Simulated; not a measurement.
# BaMnO3, a composed functional: a self-consistent calculation at fixed positions

Program: an electronic-structure code (development build), plane waves with its own PAW datasets. The cell is a known structure type with other elements put in, at an estimated volume. It was generated, and needn't be a real material.

## Input

Lengths are in Å, energies in eV and positions fractional. Keys for the starting density, mixing and convergence are left out.

```yaml
crystal:
  lattice:
    - [3.98466105, 0.0, 0.0]
    - [0.0, 3.98466105, 0.0]
    - [0.0, 0.0, 4.00279232]
  atoms:
    - { symbol: Ba, position: [0.0, 0.0, 0.0], spin: 0.0 }
    - { symbol: Mn, position: [0.5, 0.5, 0.49], spin: 4.5 }
    - { symbol: O, position: [0.5, 0.5, 0.019], spin: 0.0 }
    - { symbol: O, position: [0.5, 0.0, 0.517], spin: 0.0 }
    - { symbol: O, position: [0.0, 0.5, 0.517], spin: 0.0 }
kpoints:
  mp_grid: { grid: [3, 3, 3], shift: [0, 0, 0] }
magnetization:
  spin_polarized: true
scf:
  occupations: { method: fermi_dirac }
hamiltonian:
  pseudopotentials: { kind: paw }
  xc:
    exchange: pbe
    correlation: pbe
    exx: { coeff: 0.435, omega: 0.264 }
basis:
  ecutwfc: 420
```

## Result

The hybrid ran on the mesh above. Its free energy and density were then corrected to a 5×5×5 mesh, by adding the change that a PBE run showed between the two meshes.

- Free energy: -11559.4708 eV per cell, -2311.8942 eV per atom (its zero depends on the PAW datasets)
- Valence electrons: 43
- k-points at the start of the run: 6
- Spin: collinear
- Total spin moment of the cell: about 3.0 μB

Electrons near each atom are the smooth valence density's integral over a sphere (radii in Å: Ba 1.40, Mn 1.40, O 0.95). The spheres may overlap, only waves up to 11 Å⁻¹ are summed, and the values aren't ionic charges. The spin moments are the program's own, from other spheres that don't overlap.

| Atom | Electrons | Spin moment, μB |
|---|---|---|
| Ba 1 | 7.42 | 0.00 |
| Mn 2 | 14.87 | 3.17 |
| O 3 | 5.69 | -0.23 |
| O 4 | 5.70 | -0.19 |
| O 5 | 5.70 | -0.19 |

Long-wave Fourier components of the smooth valence density, as the integral over the cell of the density times exp(-iG·r), in electrons:

| h k l | d, Å | Re | Im |
|---|---|---|---|
| 0 0 1 | 4.003 | -11.5 | -0.27 |
| 0 1 0 | 3.985 | -11.5 | 0.00 |
| 1 0 0 | 3.985 | -11.5 | 0.00 |
| 0 1 1 | 2.824 | 8.42 | 1.17 |
| 0 1 -1 | 2.824 | 8.42 | -1.17 |
| 1 0 1 | 2.824 | 8.42 | 1.17 |
| 1 0 -1 | 2.824 | 8.42 | -1.17 |
| 1 1 0 | 2.818 | 8.36 | 0.00 |
| 1 -1 0 | 2.818 | 8.36 | 0.00 |
| 1 1 1 | 2.304 | 4.13 | -1.77 |
| 1 1 -1 | 2.304 | 4.13 | 1.77 |
| 1 -1 1 | 2.304 | 4.13 | -1.77 |
| 1 -1 -1 | 2.304 | 4.13 | 1.77 |
| 0 0 2 | 2.001 | 17.2 | -1.08 |

This state isn't known to be the ground state. The atoms' spin moments are those before the correction to the finer mesh.
